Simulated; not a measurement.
# Mn2Br6Rb2, a composed functional: a self-consistent calculation at fixed positions

Program: an electronic-structure code (development build), plane waves with its own PAW datasets. The cell is a known structure type with other elements put in, then strained and with its atoms displaced. It was generated, and needn't be a real material.

## Input

Lengths are in Å, energies in eV and positions fractional. Keys for the starting density, mixing and convergence are left out.

```yaml
crystal:
  lattice:
    - [3.593917, 6.33046, -0.080272]
    - [-3.736771, 6.412937, -0.066413]
    - [-0.01186, -0.072471, 6.778681]
  atoms:
    - { symbol: Mn, position: [0.012386, 0.995916, 0.018668] }
    - { symbol: Mn, position: [0.003058, 0.996009, 0.498161] }
    - { symbol: Br, position: [0.150562, 0.154831, 0.256599] }
    - { symbol: Br, position: [0.848737, 0.307021, 0.735685] }
    - { symbol: Br, position: [0.690909, 0.157887, 0.270233] }
    - { symbol: Br, position: [0.843888, 0.845907, 0.752489] }
    - { symbol: Br, position: [0.14917, 0.69612, 0.25772] }
    - { symbol: Br, position: [0.295714, 0.855659, 0.749631] }
    - { symbol: Rb, position: [0.337008, 0.337546, 0.759651] }
    - { symbol: Rb, position: [0.676588, 0.653425, 0.235673] }
kpoints:
  mp_grid: { grid: [3, 3, 3], shift: [0.0, 0.0, 0.0] }
magnetization:
  spin_polarized: false
scf:
  occupations: { method: fermi_dirac }
  lower_state_search: "off"
hamiltonian:
  pseudopotentials: { kind: paw }
  xc: { exchange: { b88: 0.46, pbe: 0.54 }, correlation: pbesol }
basis:
  ecutwfc: 420
```

## Result

- Free energy: -31152.0741 eV per cell, -3115.2074 eV per atom (its zero depends on the PAW datasets)
- Energy extrapolated to zero smearing: -31151.8703 eV per cell
- Valence electrons: 90
- k-points at the start of the run: 14
- Spin: not polarised

Electrons near each atom are the smooth valence density's integral over a sphere (radii in Å: Mn 1.40, Br 1.40, Rb 1.40). The spheres may overlap, only waves up to 11 Å⁻¹ are summed, and the values aren't ionic charges.

| Atom | Electrons |
|---|---|
| Mn 1 | 14.23 |
| Mn 2 | 14.37 |
| Br 3 | 6.13 |
| Br 4 | 6.09 |
| Br 5 | 6.12 |
| Br 6 | 6.08 |
| Br 7 | 6.13 |
| Br 8 | 6.12 |
| Rb 9 | 7.43 |
| Rb 10 | 7.43 |

Long-wave Fourier components of the smooth valence density, as its integral over the cell times exp(-iG·r), in electrons:

| h k l | d, Å | Re | Im |
|---|---|---|---|
| 0 0 1 | 6.777 | -0.73 | -1.67 |
| 0 1 0 | 6.416 | 28.7 | 0.20 |
| 1 1 0 | 6.369 | 29.6 | -0.62 |
| 1 0 0 | 6.292 | 29.8 | -0.96 |
| 1 1 -1 | 4.694 | 2.83 | 0.70 |
| 0 1 -1 | 4.677 | -4.30 | 2.14 |
| 1 0 -1 | 4.645 | -4.71 | 0.82 |
| 0 1 1 | 4.641 | 2.75 | 0.01 |
| 1 1 1 | 4.591 | -5.30 | -2.58 |
| 1 0 1 | 4.578 | 3.11 | -2.95 |
| 1 2 0 | 3.711 | 25.9 | -0.13 |
| 1 -1 0 | 3.665 | 25.9 | -3.07 |
| 2 1 0 | 3.639 | 25.8 | -2.79 |
| 0 0 2 | 3.389 | -8.61 | -1.65 |

This state isn't known to be the ground state.
